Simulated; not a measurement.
# I4Tl2Ag2, HSE06: a self-consistent calculation at fixed positions

Program: an electronic-structure code (development build), plane waves with its own PAW datasets. The cell is strained, with displaced atoms. It was generated, and needn't be a real material.

## Input

Lengths are in Å, energies in eV and positions fractional. Keys for the starting density, mixing and convergence are left out.

```yaml
crystal:
  lattice:
    - [-4.249, 4.251474, 3.910231]
    - [4.271872, -4.25618, 3.940258]
    - [4.273005, 4.280185, -3.915354]
  atoms:
    - { symbol: I, position: [0.703236, 0.192312, 0.876432] }
    - { symbol: I, position: [0.199277, 0.316743, 0.492656] }
    - { symbol: I, position: [0.334972, 0.821551, 0.141397] }
    - { symbol: I, position: [0.840502, 0.645515, 0.503077] }
    - { symbol: Tl, position: [0.258212, 0.276502, 0.02169] }
    - { symbol: Tl, position: [0.786192, 0.760274, 0.008692] }
    - { symbol: Ag, position: [0.264955, 0.73947, 0.497587] }
    - { symbol: Ag, position: [0.743711, 0.228305, 0.505997] }
kpoints:
  mp_grid: { grid: [2, 2, 2], shift: [0, 0, 0] }
magnetization:
  spin_polarized: false
scf:
  occupations: { method: fermi_dirac }
hamiltonian:
  pseudopotentials: { kind: paw }
  xc: hse06
basis:
  ecutwfc: 420
```

## Result

The hybrid ran on the mesh above. Its free energy and density were then corrected to a 3×3×3 mesh, by adding the change that a PBE run showed between the two meshes.

- Free energy: -68157.2878 eV per cell, -8519.6610 eV per atom (its zero depends on the PAW datasets)
- Valence electrons: 132
- k-points at the start of the run: 8
- Spin: not polarised

Electrons near each atom are the smooth valence density's integral over a sphere (radii in Å: I 1.40, Tl 1.40, Ag 1.40). The spheres may overlap, only waves up to 11 Å⁻¹ are summed, and the values aren't ionic charges.

| Atom | Electrons |
|---|---|
| I 1 | 15.09 |
| I 2 | 15.09 |
| I 3 | 15.10 |
| I 4 | 15.11 |
| Tl 5 | 11.11 |
| Tl 6 | 11.09 |
| Ag 7 | 17.92 |
| Ag 8 | 17.96 |

Long-wave Fourier components of the smooth valence density, as its integral over the cell times exp(-iG·r), in electrons:

| h k l | d, Å | Re | Im |
|---|---|---|---|
| 0 0 1 | 6.054 | -22.2 | -3.16 |
| 1 -1 0 | 6.020 | -25.9 | 2.13 |
| 0 1 0 | 5.798 | -3.24 | -2.06 |
| 0 1 -1 | 5.780 | 1.35 | 1.26 |
| 1 0 0 | 5.773 | 0.38 | -0.34 |
| 1 0 -1 | 5.764 | 6.12 | 0.69 |
| 1 -1 -1 | 4.272 | 16.3 | 1.89 |
| 1 -1 1 | 4.266 | 18.1 | -1.05 |
| 1 1 -1 | 3.925 | 2.67 | -2.89 |
| 0 1 1 | 3.448 | 30.4 | -0.40 |
| 1 0 1 | 3.441 | -29.5 | 4.68 |
| 0 1 -2 | 3.437 | -31.2 | -2.31 |
| 1 -2 0 | 3.437 | -32.8 | 8.02 |
| 1 0 -2 | 3.435 | 28.9 | -1.28 |

This state isn't known to be the ground state.
